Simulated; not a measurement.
# Sb6Ta4, a composed functional: a self-consistent calculation at fixed positions

Program: an electronic-structure code (development build), plane waves with its own PAW datasets. The cell is a known structure type with other elements put in, at an estimated volume. It was generated, and needn't be a real material.

## Input

Lengths are in Å, energies in eV and positions fractional. Keys for the starting density, mixing and convergence are left out.

```yaml
crystal:
  lattice:
    - [0.0, 3.328997, 0.0]
    - [0.353588, -1.664498, 6.87665]
    - [9.749341, -1.664498, 0.0]
  atoms:
    - { symbol: Sb, position: [0.10522, 0.23811, 0.97233] }
    - { symbol: Sb, position: [0.89478, 0.76189, 0.02767] }
    - { symbol: Ta, position: [0.2301, 0.07108, 0.38912] }
    - { symbol: Ta, position: [0.7699, 0.92892, 0.61088] }
    - { symbol: Ta, position: [0.41688, 0.97715, 0.85661] }
    - { symbol: Ta, position: [0.58312, 0.02285, 0.14339] }
    - { symbol: Sb, position: [0.18734, 0.66164, 0.71304] }
    - { symbol: Sb, position: [0.81266, 0.33836, 0.28696] }
    - { symbol: Sb, position: [0.43128, 0.22389, 0.63867] }
    - { symbol: Sb, position: [0.56872, 0.77611, 0.36133] }
kpoints:
  mp_grid: { grid: [6, 3, 2], shift: [0.5, 0.5, 0.0] }
magnetization:
  spin_polarized: false
scf:
  occupations: { method: fermi_dirac }
  lower_state_search: "off"
hamiltonian:
  pseudopotentials: { kind: paw }
  xc:
    exchange: { pbe: { weight: 1.0, kappa: 0.911, mu: 0.1357 } }
    correlation: pbesol
basis:
  ecutwfc: 420
```

## Result

- Free energy: -77821.4670 eV per cell, -7782.1467 eV per atom (its zero depends on the PAW datasets)
- Energy extrapolated to zero smearing: -77821.3118 eV per cell
- Valence electrons: 142
- k-points at the start of the run: 18
- Spin: not polarised

Electrons near each atom are the smooth valence density's integral over a sphere (radii in Å: Sb 1.40, Ta 1.40). The spheres may overlap, only waves up to 11 Å⁻¹ are summed, and the values aren't ionic charges.

| Atom | Electrons |
|---|---|
| Sb 1 | 13.35 |
| Sb 2 | 13.35 |
| Ta 3 | 11.67 |
| Ta 4 | 11.67 |
| Ta 5 | 11.62 |
| Ta 6 | 11.62 |
| Sb 7 | 13.34 |
| Sb 8 | 13.34 |
| Sb 9 | 13.44 |
| Sb 10 | 13.44 |

Long-wave Fourier components of the smooth valence density, as its integral over the cell times exp(-iG·r), in electrons:

| h k l | d, Å | Re | Im |
|---|---|---|---|
| 0 0 1 | 9.736 | -0.41 | 0.00 |
| 0 1 0 | 6.877 | 35.0 | 0.00 |
| 0 1 1 | 5.758 | -5.07 | 0.00 |
| 0 1 -1 | 5.486 | 6.24 | 0.00 |
| 0 0 2 | 4.868 | -4.01 | 0.00 |
| 0 1 2 | 4.073 | 9.55 | 0.00 |
| 0 1 -2 | 3.881 | 10.3 | 0.00 |
| 0 2 0 | 3.438 | -22.5 | 0.00 |
| 0 2 1 | 3.296 | 7.93 | 0.00 |
| 0 0 3 | 3.245 | 38.8 | 0.00 |
| 1 0 0 | 3.198 | -5.59 | 0.00 |
| 1 -1 -1 | 3.198 | -5.59 | 0.00 |
| 0 2 -1 | 3.191 | -14.4 | 0.00 |
| 1 0 -1 | 3.186 | -6.40 | 0.00 |

This state isn't known to be the ground state.
